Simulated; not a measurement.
# Ru2Si2Gd2, RPBE: a self-consistent calculation at fixed positions

Program: an electronic-structure code (development build), plane waves with its own PAW datasets. The cell is strained, with displaced atoms. It was generated, and needn't be a real material.

## Input

Lengths are in Å, energies in eV and positions fractional. Keys for the starting density, mixing and convergence are left out.

```yaml
crystal:
  lattice:
    - [4.242137, 0.017068, 0.030149]
    - [0.017068, 4.128504, -0.025329]
    - [0.047582, -0.039975, 6.43341]
  atoms:
    - { symbol: Ru, position: [0.74454, 0.248691, 0.99409], spin: 2, spin_axis: [0.0074, -0.00621, 0.99995] }
    - { symbol: Ru, position: [0.24645, 0.742281, 0.002846], spin: -2, spin_axis: [0.0074, -0.00621, 0.99995] }
    - { symbol: Si, position: [0.231391, 0.267982, 0.176563] }
    - { symbol: Si, position: [0.752046, 0.747029, 0.823405] }
    - { symbol: Gd, position: [0.246067, 0.252295, 0.681613], spin: 7, spin_axis: [0.0074, -0.00621, 0.99995] }
    - { symbol: Gd, position: [0.753127, 0.750637, 0.323522], spin: -7, spin_axis: [0.0074, -0.00621, 0.99995] }
kpoints:
  mp_grid: { grid: [4, 4, 3], shift: [0.0, 0.5, 0.5] }
magnetization:
  noncollinear: true
  spin_orbit: false
scf:
  occupations: { method: fermi_dirac, width: 0.0909 }
hamiltonian:
  pseudopotentials: { kind: paw }
  xc: rpbe
basis:
  ecutwfc: 420
```

## Result

- Free energy: -31740.4107 eV per cell, -5290.0685 eV per atom (its zero depends on the PAW datasets)
- Energy extrapolated to zero smearing: -31740.3508 eV per cell
- Valence electrons: 76
- k-points at the start of the run: 24
- Spin: spinor wavefunctions
- Total spin moment of the cell: about (-0.1, 0.1, -14.8) μB

Electrons near each atom are the smooth valence density's integral over a sphere (radii in Å: Ru 1.40, Si 1.40, Gd 1.40). The spheres may overlap, only waves up to 11 Å⁻¹ are summed, and the values aren't ionic charges. The spin moments are the program's own, under a smooth weight round each atom that overlaps its neighbours', so an atom can show some of a neighbour's spin and they needn't add up to the total.

| Atom | Electrons | Spin moment (x, y, z), μB |
|---|---|---|
| Ru 1 | 15.62 | 0.00, 0.00, -0.04 |
| Ru 2 | 15.63 | 0.00, 0.00, -0.04 |
| Si 3 | 3.96 | 0.00, 0.00, 0.00 |
| Si 4 | 3.98 | 0.00, 0.00, 0.00 |
| Gd 5 | 15.82 | -0.05, 0.04, -6.73 |
| Gd 6 | 15.80 | -0.05, 0.04, -6.74 |

Long-wave Fourier components of the smooth valence density, as its integral over the cell times exp(-iG·r), in electrons:

| h k l | d, Å | Re | Im |
|---|---|---|---|
| 0 0 1 | 6.433 | 17.9 | 0.49 |
| 1 0 0 | 4.242 | 0.76 | 0.01 |
| 0 1 0 | 4.128 | -0.94 | 0.00 |
| 1 0 1 | 3.565 | 17.6 | -0.48 |
| 1 0 -1 | 3.518 | -18.0 | -0.23 |
| 0 1 -1 | 3.494 | -19.4 | -0.30 |
| 0 1 1 | 3.455 | 18.4 | -0.39 |
| 0 0 2 | 3.216 | 4.86 | 0.84 |
| 1 1 0 | 2.971 | -3.58 | 1.23 |
| 1 -1 0 | 2.946 | 3.46 | 0.48 |
| 1 1 1 | 2.698 | 25.2 | 0.98 |
| 1 -1 1 | 2.698 | -25.2 | -0.02 |
| 1 1 -1 | 2.696 | 24.6 | 0.91 |
| 1 -1 -1 | 2.659 | -24.3 | 0.01 |

This state isn't known to be the ground state.
